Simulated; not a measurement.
# InSb, r2SCAN: a self-consistent calculation at fixed positions

Program: an electronic-structure code (development build), plane waves with its own PAW datasets. The cell matches entry 1538815 of the Crystallography Open Database, at 1.005 times its volume per atom.

## Input

Lengths are in Å, energies in eV and positions fractional. Keys for the starting density, mixing and convergence are left out.

```yaml
crystal:
  lattice:
    - [0.0, 3.249195, 3.249195]
    - [3.249195, 0.0, 3.249195]
    - [3.249195, 3.249195, 0.0]
  atoms:
    - { symbol: In, position: [0.0, 0.0, 0.0] }
    - { symbol: Sb, position: [0.25, 0.25, 0.25] }
kpoints:
  mp_grid: { grid: [5, 5, 5], shift: [0.0, 0.0, 0.0] }
magnetization:
  spin_polarized: false
scf:
  occupations: { method: fermi_dirac }
  lower_state_search: "off"
hamiltonian:
  pseudopotentials: { kind: paw }
  xc: r2scan
basis:
  ecutwfc: 500
```

## Result

- Free energy: -12111.3863 eV per cell, -6055.6932 eV per atom (its zero depends on the PAW datasets)
- Energy extrapolated to zero smearing: -12111.3845 eV per cell
- Valence electrons: 28
- k-points at the start of the run: 10
- Spin: not polarised

Electrons near each atom are the smooth valence density's integral over a sphere (radii in Å: In 1.40, Sb 1.40). The spheres may overlap, only waves up to 11 Å⁻¹ are summed, and the values aren't ionic charges.

| Atom | Electrons |
|---|---|
| In 1 | 11.48 |
| Sb 2 | 13.20 |

Long-wave Fourier components of the smooth valence density, as its integral over the cell times exp(-iG·r), in electrons:

| h k l | d, Å | Re | Im |
|---|---|---|---|
| 0 0 1 | 3.752 | 8.93 | -10.5 |
| 0 1 0 | 3.752 | 8.93 | -10.5 |
| 1 0 0 | 3.752 | 8.93 | -10.5 |
| 1 1 1 | 3.752 | 8.93 | 10.5 |
| 0 1 1 | 3.249 | -1.42 | 0.00 |
| 1 0 1 | 3.249 | -1.42 | 0.00 |
| 1 1 0 | 3.249 | -1.42 | 0.00 |
| 0 1 -1 | 2.297 | 12.6 | 0.00 |
| 1 0 -1 | 2.297 | 12.6 | 0.00 |
| 1 1 2 | 2.297 | 12.6 | 0.00 |
| 1 2 1 | 2.297 | 12.6 | 0.00 |
| 1 -1 0 | 2.297 | 12.6 | 0.00 |
| 2 1 1 | 2.297 | 12.6 | 0.00 |
| 0 1 2 | 1.959 | 4.57 | 5.63 |

This state isn't known to be the ground state.
